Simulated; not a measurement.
# In2Fe2O6, r2SCAN: a self-consistent calculation at fixed positions

Program: an electronic-structure code (development build), plane waves with its own PAW datasets. The cell is a slab in vacuum. It was generated, and needn't be a real material.

## Input

Lengths are in Å, energies in eV and positions fractional. Keys for the starting density, mixing and convergence are left out.

```yaml
crystal:
  lattice:
    - [3.31973, 0.0, 0.0]
    - [1.653527, -2.905827, 0.0]
    - [0.0, 0.0, 23.790902]
  atoms:
    - { symbol: In, position: [0.024571, 0.977915, 0.016337] }
    - { symbol: In, position: [0.042843, 0.022583, 0.283003] }
    - { symbol: Fe, position: [0.30354, 0.373115, 0.158516], spin: -4.0 }
    - { symbol: Fe, position: [0.720656, 0.781524, 0.411058], spin: 4.0 }
    - { symbol: O, position: [0.303574, 0.380018, 0.068636] }
    - { symbol: O, position: [0.723502, 0.687085, 0.324484] }
    - { symbol: O, position: [0.447525, 0.296487, 0.229094] }
    - { symbol: O, position: [0.682303, 0.713459, 0.502875] }
    - { symbol: O, position: [0.933792, 0.074106, 0.147436] }
    - { symbol: O, position: [0.140396, 0.931411, 0.415661] }
kpoints:
  mp_grid: { grid: [6, 6, 1], shift: [0.5, 0.0, 0.0] }
magnetization:
  spin_polarized: true
scf:
  occupations: { method: gaussian, width: 0.1475 }
hamiltonian:
  pseudopotentials: { kind: paw }
  xc: r2scan
basis:
  ecutwfc: 500
```

## Result

- Free energy: -23600.6541 eV per cell, -2360.0654 eV per atom (its zero depends on the PAW datasets)
- Energy extrapolated to zero smearing: -23600.6360 eV per cell
- Valence electrons: 94
- k-points at the start of the run: 18
- Spin: collinear
- Total spin moment of the cell: about 1.7 μB

Electrons near each atom are the smooth valence density's integral over a sphere (radii in Å: In 1.40, Fe 1.40, O 0.95). The spheres may overlap, only waves up to 11 Å⁻¹ are summed, and the values aren't ionic charges. The spin moments are the program's own, from other spheres that don't overlap.

| Atom | Electrons | Spin moment, μB |
|---|---|---|
| In 1 | 11.34 | 0.02 |
| In 2 | 11.51 | 0.00 |
| Fe 3 | 16.40 | -3.44 |
| Fe 4 | 16.45 | 3.34 |
| O 5 | 5.61 | 0.07 |
| O 6 | 5.73 | 0.04 |
| O 7 | 5.79 | -0.12 |
| O 8 | 5.17 | 1.48 |
| O 9 | 5.75 | -0.37 |
| O 10 | 5.86 | 0.37 |

Long-wave Fourier components of the smooth valence density, as its integral over the cell times exp(-iG·r), in electrons:

| h k l | d, Å | Re | Im |
|---|---|---|---|
| 0 0 1 | 23.791 | 1.25 | -57.0 |
| 0 0 2 | 11.896 | 3.06 | 0.13 |
| 0 0 3 | 7.930 | -1.19 | -18.0 |
| 0 0 4 | 5.948 | -0.77 | 8.68 |
| 0 0 5 | 4.758 | 11.9 | -3.27 |
| 0 0 6 | 3.965 | 4.71 | 2.55 |
| 0 0 7 | 3.399 | 27.1 | -3.91 |
| 0 0 8 | 2.974 | -1.14 | -35.5 |
| 0 1 0 | 2.906 | 9.87 | 3.65 |
| 1 0 0 | 2.885 | 7.34 | -1.56 |
| 0 1 1 | 2.884 | -7.07 | -27.8 |
| 0 1 -1 | 2.884 | 1.50 | -20.5 |
| 1 1 0 | 2.880 | -2.50 | 8.25 |
| 1 0 1 | 2.864 | 1.07 | -23.9 |

This state isn't known to be the ground state.
